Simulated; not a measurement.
# Au2Br6Cs2, PBE: a self-consistent calculation at fixed positions

Program: an electronic-structure code (development build), plane waves with its own PAW datasets. The cell is a slab in vacuum. It was generated, and needn't be a real material.

## Input

Lengths are in Å, energies in eV and positions fractional. Keys for the starting density, mixing and convergence are left out.

```yaml
crystal:
  lattice:
    - [7.901656, 0.0, 0.0]
    - [3.812094, 6.72554, 0.0]
    - [0.0, 0.0, 14.491879]
  atoms:
    - { symbol: Au, position: [0.754516, 0.823484, 0.258124] }
    - { symbol: Au, position: [0.4277, 0.491429, 0.055292] }
    - { symbol: Br, position: [0.948517, 0.942862, 0.348485] }
    - { symbol: Br, position: [0.670482, 0.091266, 0.176918] }
    - { symbol: Br, position: [0.626244, 0.645982, 0.153184] }
    - { symbol: Br, position: [0.929492, 0.478323, 0.365914] }
    - { symbol: Br, position: [0.149623, 0.608716, 0.136376] }
    - { symbol: Br, position: [0.399051, 0.003102, 0.384098] }
    - { symbol: Cs, position: [0.457869, 0.431333, 0.365242] }
    - { symbol: Cs, position: [0.126888, 0.138515, 0.157709] }
kpoints:
  mp_grid: { grid: [3, 3, 1], shift: [0.0, 0.0, 0.0] }
magnetization:
  spin_polarized: false
scf:
  occupations: { method: gaussian, width: 0.0832 }
  lower_state_search: "off"
hamiltonian:
  pseudopotentials: { kind: paw }
  xc: pbe
basis:
  ecutwfc: 420
```

## Result

- Free energy: -54344.7972 eV per cell, -5434.4797 eV per atom (its zero depends on the PAW datasets)
- Energy extrapolated to zero smearing: -54344.7970 eV per cell
- Valence electrons: 98
- k-points at the start of the run: 5
- Spin: not polarised

Electrons near each atom are the smooth valence density's integral over a sphere (radii in Å: Au 1.40, Br 1.40, Cs 1.40). The spheres may overlap, only waves up to 11 Å⁻¹ are summed, and the values aren't ionic charges.

| Atom | Electrons |
|---|---|
| Au 1 | 17.95 |
| Au 2 | 17.82 |
| Br 3 | 6.03 |
| Br 4 | 6.38 |
| Br 5 | 6.06 |
| Br 6 | 5.96 |
| Br 7 | 6.23 |
| Br 8 | 5.99 |
| Cs 9 | 6.68 |
| Cs 10 | 6.68 |

Long-wave Fourier components of the smooth valence density, as its integral over the cell times exp(-iG·r), in electrons:

| h k l | d, Å | Re | Im |
|---|---|---|---|
| 0 0 1 | 14.492 | 13.1 | -70.1 |
| 0 0 2 | 7.246 | -16.2 | -7.37 |
| 1 0 0 | 6.874 | -14.1 | 8.23 |
| 1 1 0 | 6.752 | -1.04 | 16.8 |
| 0 1 0 | 6.726 | -8.77 | 12.6 |
| 1 0 1 | 6.211 | 2.40 | -4.21 |
| 1 0 -1 | 6.211 | -26.0 | -11.5 |
| 1 1 1 | 6.120 | 26.2 | 16.1 |
| 1 1 -1 | 6.120 | 3.55 | -3.07 |
| 0 1 1 | 6.101 | -3.35 | -2.27 |
| 0 1 -1 | 6.101 | -29.0 | 3.37 |
| 1 0 2 | 4.987 | -18.5 | -16.2 |
| 1 0 -2 | 4.987 | -6.41 | -30.7 |
| 1 1 2 | 4.940 | 24.6 | -12.5 |

This state isn't known to be the ground state.
